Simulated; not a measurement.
# F6CrAg, r2SCAN +U: a self-consistent calculation at fixed positions

Program: an electronic-structure code (development build), plane waves with its own PAW datasets. The cell is a known structure type with other elements put in, at an estimated volume. It was generated, and needn't be a real material.

## Input

Lengths are in Å, energies in eV and positions fractional. Keys for the starting density, mixing and convergence are left out.

```yaml
crystal:
  lattice:
    - [5.105001, 0.0, 0.0]
    - [-2.434017, 4.488502, 0.0]
    - [-0.124439, -2.965085, 4.766082]
  atoms:
    - { symbol: F, position: [0.5802, 0.4397, 0.7236] }
    - { symbol: F, position: [0.4198, 0.5603, 0.2764] }
    - { symbol: Cr, position: [0.5, 0.0, 0.5] }
    - { symbol: F, position: [0.2685, 0.8775, 0.7277] }
    - { symbol: F, position: [0.7315, 0.1225, 0.2723] }
    - { symbol: F, position: [0.8632, 0.1258, 0.7329] }
    - { symbol: F, position: [0.1368, 0.8742, 0.2671] }
    - { symbol: Ag, position: [0.0, 0.0, 0.0] }
kpoints:
  mp_grid: { grid: [4, 5, 4], shift: [0.0, 0.5, 0.0] }
magnetization:
  spin_polarized: true
scf:
  occupations: { method: fermi_dirac }
hamiltonian:
  pseudopotentials: { kind: paw }
  xc: r2scan
  hubbard:
    projectors: all-electron-ortho-atomic
    sites: [{ species: Cr, l: d, u_eff: 1.97 }]
    double_counting: amf
basis:
  ecutwfc: 500
```

## Result

- Free energy: -15845.7552 eV per cell, -1980.7194 eV per atom (its zero depends on the PAW datasets)
- Energy extrapolated to zero smearing: -15845.7385 eV per cell
- Valence electrons: 75
- k-points at the start of the run: 42
- Spin: collinear
- Total spin moment of the cell: about 1.0 μB

Electrons near each atom are the smooth valence density's integral over a sphere (radii in Å: F 0.96, Cr 1.40, Ag 1.40). The spheres may overlap, only waves up to 11 Å⁻¹ are summed, and the values aren't ionic charges. The spin moments are the program's own, from other spheres that don't overlap.

| Atom | Electrons | Spin moment, μB |
|---|---|---|
| F 1 | 6.72 | -0.01 |
| F 2 | 6.72 | -0.01 |
| Cr 3 | 14.66 | 1.55 |
| F 4 | 6.72 | -0.04 |
| F 5 | 6.72 | -0.04 |
| F 6 | 6.73 | -0.06 |
| F 7 | 6.73 | -0.06 |
| Ag 8 | 17.85 | -0.61 |

Eigenvalues of the Hubbard occupation matrices (spin up; spin down):

- Cr 3 3d: 0.27 0.29 0.36 0.94 0.96; 0.14 0.15 0.20 0.29 0.31

Long-wave Fourier components of the smooth valence density, as its integral over the cell times exp(-iG·r), in electrons:

| h k l | d, Å | Re | Im |
|---|---|---|---|
| 0 0 1 | 4.766 | -0.89 | 0.00 |
| 0 1 -1 | 4.275 | -0.83 | 0.00 |
| 1 -1 0 | 4.207 | 1.50 | 0.00 |
| 0 1 0 | 3.811 | 30.5 | 0.00 |
| 1 0 -1 | 3.811 | 28.6 | 0.00 |
| 1 -1 1 | 3.721 | 29.1 | 0.00 |
| 0 1 -2 | 2.788 | 16.1 | 0.00 |
| 1 0 1 | 2.788 | 18.8 | 0.00 |
| 1 -1 -1 | 2.786 | 16.4 | 0.00 |
| 1 1 -1 | 2.612 | 7.51 | 0.00 |
| 1 -2 1 | 2.552 | 5.40 | 0.00 |
| 2 -1 0 | 2.551 | 4.09 | 0.00 |
| 0 1 1 | 2.418 | 6.10 | 0.00 |
| 1 0 -2 | 2.418 | 5.23 | 0.00 |

This state isn't known to be the ground state.
